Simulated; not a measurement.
# Ba3P3Na3, HSE06: a self-consistent calculation at fixed positions

Program: an electronic-structure code (development build), plane waves with its own PAW datasets. The cell is strained, with displaced atoms. It was generated, and needn't be a real material.

## Input

Lengths are in Å, energies in eV and positions fractional. Keys for the starting density, mixing and convergence are left out.

```yaml
crystal:
  lattice:
    - [3.865402, 6.571567, -0.055326]
    - [-4.043353, 6.674307, -0.030352]
    - [-0.014708, -0.029131, 4.621843]
  atoms:
    - { symbol: Ba, position: [0.576052, 0.446517, 0.423962] }
    - { symbol: Ba, position: [0.414234, 0.996064, 0.506409] }
    - { symbol: Ba, position: [0.028905, 0.524517, 0.518021] }
    - { symbol: P, position: [0.346969, 0.278179, 0.110344] }
    - { symbol: P, position: [0.640163, 0.71906, 0.877025] }
    - { symbol: Na, position: [0.242242, 0.778007, 0.925508] }
    - { symbol: Na, position: [0.787067, 0.013317, 0.93144] }
    - { symbol: Na, position: [0.032389, 0.194099, 0.995422] }
    - { symbol: P, position: [0.967518, 0.965406, 0.54341] }
kpoints:
  mp_grid: { grid: [2, 2, 2], shift: [0, 0, 0] }
magnetization:
  spin_polarized: false
scf:
  occupations: { method: fermi_dirac }
hamiltonian:
  pseudopotentials: { kind: paw }
  xc: hse06
basis:
  ecutwfc: 420
```

## Result

The hybrid ran on the mesh above. Its free energy and density were then corrected to a 3×3×4 mesh, by adding the change that a PBE run showed between the two meshes.

- Free energy: -24595.0441 eV per cell, -2732.7827 eV per atom (its zero depends on the PAW datasets)
- Valence electrons: 72
- k-points at the start of the run: 8
- Spin: not polarised

Electrons near each atom are the smooth valence density's integral over a sphere (radii in Å: Ba 1.40, P 1.39, Na 1.40). The spheres may overlap, only waves up to 11 Å⁻¹ are summed, and the values aren't ionic charges.

| Atom | Electrons |
|---|---|
| Ba 1 | 7.39 |
| Ba 2 | 7.54 |
| Ba 3 | 7.40 |
| P 4 | 4.55 |
| P 5 | 4.51 |
| Na 6 | 8.43 |
| Na 7 | 8.62 |
| Na 8 | 8.37 |
| P 9 | 4.45 |

Long-wave Fourier components of the smooth valence density, as the integral over the cell of the density times exp(-iG·r), in electrons:

| h k l | d, Å | Re | Im |
|---|---|---|---|
| 0 1 0 | 6.869 | 7.99 | -0.52 |
| 1 0 0 | 6.711 | 3.43 | -3.02 |
| 1 1 0 | 6.621 | 3.84 | -2.52 |
| 0 0 1 | 4.622 | 6.00 | 6.21 |
| 1 -1 0 | 3.953 | 0.28 | 5.82 |
| 1 2 0 | 3.898 | 1.51 | 6.13 |
| 0 1 -1 | 3.836 | 18.3 | -7.32 |
| 0 1 1 | 3.833 | 2.94 | 4.97 |
| 1 0 -1 | 3.828 | 8.63 | -4.90 |
| 1 1 -1 | 3.813 | 8.61 | -3.32 |
| 2 1 0 | 3.811 | -5.05 | 1.25 |
| 1 0 1 | 3.785 | 5.28 | 3.02 |
| 1 1 1 | 3.767 | 8.56 | 0.91 |
| 0 2 0 | 3.434 | 4.46 | -0.75 |

This state isn't known to be the ground state.
